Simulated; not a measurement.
# Pd3Pu, PBE: a self-consistent calculation at fixed positions

Program: an electronic-structure code (development build), plane waves with its own PAW datasets. The cell matches entry 1538729 of the Crystallography Open Database, at 1.046 times its volume per atom.

## Input

Lengths are in Å, energies in eV and positions fractional. Keys for the starting density, mixing and convergence are left out.

```yaml
crystal:
  lattice:
    - [4.16717836, 0.0, 0.0]
    - [0.0, 4.16717836, 0.0]
    - [0.0, 0.0, 4.16717836]
  atoms:
    - { symbol: Pd, position: [0.0, 0.5, 0.5] }
    - { symbol: Pd, position: [0.5, 0.0, 0.5] }
    - { symbol: Pd, position: [0.5, 0.5, 0.0] }
    - { symbol: Pu, position: [0.0, 0.0, 0.0] }
kpoints:
  mp_grid: { grid: [4, 4, 4], shift: [0.5, 0.5, 0.5] }
magnetization:
  spin_polarized: true
scf:
  occupations: { method: fermi_dirac }
hamiltonian:
  pseudopotentials: { kind: paw }
  xc: pbe
basis:
  ecutwfc: 420
```

## Result

- Free energy: -35992.8969 eV per cell, -8998.2242 eV per atom (its zero depends on the PAW datasets)
- Energy extrapolated to zero smearing: -35992.7373 eV per cell
- Valence electrons: 70
- k-points at the start of the run: 4
- Spin: collinear
- Total spin moment of the cell: about 4.5 μB

Electrons near each atom are the smooth valence density's integral over a sphere (radii in Å: Pd 1.40, Pu 1.40). The spheres may overlap, only waves up to 11 Å⁻¹ are summed, and the values aren't ionic charges. The spin moments are the program's own, from other spheres that don't overlap.

| Atom | Electrons | Spin moment, μB |
|---|---|---|
| Pd 1 | 17.30 | -0.09 |
| Pd 2 | 17.30 | -0.09 |
| Pd 3 | 17.30 | -0.09 |
| Pu 4 | 13.34 | 4.55 |

Long-wave Fourier components of the smooth valence density, as the integral over the cell of the density times exp(-iG·r), in electrons:

| h k l | d, Å | Re | Im |
|---|---|---|---|
| 0 0 1 | 4.167 | -3.85 | 0.00 |
| 0 1 0 | 4.167 | -3.85 | 0.00 |
| 1 0 0 | 4.167 | -3.85 | 0.00 |
| 0 1 1 | 2.947 | -4.23 | 0.00 |
| 0 1 -1 | 2.947 | -4.23 | 0.00 |
| 1 0 1 | 2.947 | -4.23 | 0.00 |
| 1 0 -1 | 2.947 | -4.23 | 0.00 |
| 1 1 0 | 2.947 | -4.23 | 0.00 |
| 1 -1 0 | 2.947 | -4.23 | 0.00 |
| 1 1 1 | 2.406 | 33.5 | 0.00 |
| 1 1 -1 | 2.406 | 33.5 | 0.00 |
| 1 -1 1 | 2.406 | 33.5 | 0.00 |
| 1 -1 -1 | 2.406 | 33.5 | 0.00 |
| 0 0 2 | 2.084 | 27.4 | 0.00 |

This state isn't known to be the ground state. An open f shell has many self-consistent states, and a run often ends in a higher one.
